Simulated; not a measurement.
# S4SbCu3, PBE: a self-consistent calculation at fixed positions

Program: an electronic-structure code (development build), plane waves with its own PAW datasets. The cell is strained, with displaced atoms. It was generated, and needn't be a real material.

## Input

Lengths are in Å, energies in eV and positions fractional. Keys for the starting density, mixing and convergence are left out.

```yaml
crystal:
  lattice:
    - [-0.065925, 5.174645, -0.151799]
    - [5.371933, -0.065925, 0.046213]
    - [2.606873, 2.705893, -5.553492]
  atoms:
    - { symbol: S, position: [0.617415, 0.64252, 0.25506] }
    - { symbol: S, position: [0.370994, 0.890923, 0.736452] }
    - { symbol: S, position: [0.126552, 0.136729, 0.272697] }
    - { symbol: S, position: [0.882249, 0.40696, 0.74153] }
    - { symbol: Sb, position: [0.004165, 0.992443, 0.99698] }
    - { symbol: Cu, position: [0.26164, 0.751632, 0.500085] }
    - { symbol: Cu, position: [0.74517, 0.261738, 0.499281] }
    - { symbol: Cu, position: [0.505149, 0.480059, 0.997534] }
kpoints:
  mp_grid: { grid: [4, 4, 4], shift: [0.5, 0.5, 0.0] }
magnetization:
  spin_polarized: false
scf:
  occupations: { method: fermi_dirac }
  lower_state_search: "off"
hamiltonian:
  pseudopotentials: { kind: paw }
  xc: pbe
basis:
  ecutwfc: 420
```

## Result

- Free energy: -29969.1249 eV per cell, -3746.1406 eV per atom (its zero depends on the PAW datasets)
- Energy extrapolated to zero smearing: -29969.1091 eV per cell
- Valence electrons: 96
- k-points at the start of the run: 32
- Spin: not polarised

Electrons near each atom are the smooth valence density's integral over a sphere (radii in Å: S 1.32, Sb 1.40, Cu 1.40). The spheres may overlap, only waves up to 11 Å⁻¹ are summed, and the values aren't ionic charges.

| Atom | Electrons |
|---|---|
| S 1 | 5.62 |
| S 2 | 5.60 |
| S 3 | 5.46 |
| S 4 | 5.53 |
| Sb 5 | 13.39 |
| Cu 6 | 19.00 |
| Cu 7 | 18.76 |
| Cu 8 | 18.78 |

Long-wave Fourier components of the smooth valence density, as its integral over the cell times exp(-iG·r), in electrons:

| h k l | d, Å | Re | Im |
|---|---|---|---|
| 0 0 1 | 5.493 | -6.50 | 0.46 |
| 0 1 0 | 4.855 | -6.34 | -1.10 |
| 0 1 1 | 4.795 | -4.76 | -1.78 |
| 1 0 1 | 4.781 | -3.63 | 1.04 |
| 1 0 0 | 4.577 | -6.98 | -0.09 |
| 1 -1 0 | 3.770 | -5.74 | -4.13 |
| 1 1 1 | 3.679 | -5.67 | 4.53 |
| 1 -1 1 | 3.187 | 55.1 | -13.4 |
| 1 1 2 | 3.099 | 54.6 | 11.4 |
| 1 0 2 | 3.071 | -7.16 | 0.84 |
| 0 1 -1 | 3.048 | -4.90 | -1.02 |
| 1 -1 -1 | 3.035 | 50.9 | 7.74 |
| 1 1 0 | 3.016 | 51.2 | -10.8 |
| 0 1 2 | 3.003 | -5.80 | -1.57 |

This state isn't known to be the ground state.
